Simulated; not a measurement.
# Zn4K4O6, a composed functional: a self-consistent calculation at fixed positions

Program: an electronic-structure code (development build), plane waves with its own PAW datasets. The cell is a known structure type with other elements put in, at an estimated volume. It was generated, and needn't be a real material.

## Input

Lengths are in Å, energies in eV and positions fractional. Keys for the starting density, mixing and convergence are left out.

```yaml
crystal:
  lattice:
    - [6.312593, 0.0, 0.0]
    - [0.0, 6.455765, 0.0]
    - [-2.953328, 0.0, 5.661224]
  atoms:
    - { symbol: Zn, position: [0.335, 0.122, 0.073] }
    - { symbol: Zn, position: [0.665, 0.622, 0.427] }
    - { symbol: Zn, position: [0.665, 0.878, 0.927] }
    - { symbol: Zn, position: [0.335, 0.378, 0.573] }
    - { symbol: K, position: [0.152, 0.846, 0.411] }
    - { symbol: K, position: [0.848, 0.346, 0.089] }
    - { symbol: K, position: [0.848, 0.154, 0.589] }
    - { symbol: K, position: [0.152, 0.654, 0.911] }
    - { symbol: O, position: [0.372, 0.425, 0.247] }
    - { symbol: O, position: [0.628, 0.925, 0.253] }
    - { symbol: O, position: [0.628, 0.575, 0.753] }
    - { symbol: O, position: [0.372, 0.075, 0.747] }
    - { symbol: O, position: [0.0, 0.0, 0.0] }
    - { symbol: O, position: [0.0, 0.5, 0.5] }
kpoints:
  mp_grid: { grid: [3, 3, 3], shift: [0.5, 0.5, 0.0] }
magnetization:
  spin_polarized: false
scf:
  occupations: { method: fermi_dirac }
  lower_state_search: "off"
hamiltonian:
  pseudopotentials: { kind: paw }
  xc: { exchange: pbe, correlation: pbe }
basis:
  ecutwfc: 420
```

## Result

- Free energy: -22834.0915 eV per cell, -1631.0065 eV per atom (its zero depends on the PAW datasets)
- Energy extrapolated to zero smearing: -22834.0914 eV per cell
- Valence electrons: 120
- k-points at the start of the run: 10
- Spin: not polarised

Electrons near each atom are the smooth valence density's integral over a sphere (radii in Å: Zn 1.40, K 1.40, O 0.95). The spheres may overlap, only waves up to 11 Å⁻¹ are summed, and the values aren't ionic charges.

| Atom | Electrons |
|---|---|
| Zn 1 | 11.17 |
| Zn 2 | 11.17 |
| Zn 3 | 11.17 |
| Zn 4 | 11.17 |
| K 5 | 7.96 |
| K 6 | 7.96 |
| K 7 | 7.96 |
| K 8 | 7.96 |
| O 9 | 5.54 |
| O 10 | 5.54 |
| O 11 | 5.54 |
| O 12 | 5.54 |
| O 13 | 5.61 |
| O 14 | 5.61 |

Long-wave Fourier components of the smooth valence density, as the integral over the cell of the density times exp(-iG·r), in electrons:

| h k l | d, Å | Re | Im |
|---|---|---|---|
| 1 0 0 | 5.597 | -8.75 | 0.00 |
| 0 1 1 | 4.256 | 23.2 | 0.00 |
| 0 1 -1 | 4.256 | 23.2 | 0.00 |
| 1 1 0 | 4.229 | -12.7 | 0.00 |
| 1 -1 0 | 4.229 | 12.7 | 0.00 |
| 1 1 -1 | 4.155 | -5.55 | 0.00 |
| 1 -1 -1 | 4.155 | -5.55 | 0.00 |
| 0 2 0 | 3.228 | 14.4 | 0.00 |
| 1 0 -2 | 3.189 | 25.8 | 0.00 |
| 1 1 1 | 2.932 | -9.63 | 0.00 |
| 1 -1 1 | 2.932 | -9.63 | 0.00 |
| 1 1 -2 | 2.859 | -1.38 | 0.00 |
| 1 -1 -2 | 2.859 | 1.38 | 0.00 |
| 2 1 -1 | 2.834 | 13.7 | 0.00 |

This state isn't known to be the ground state.
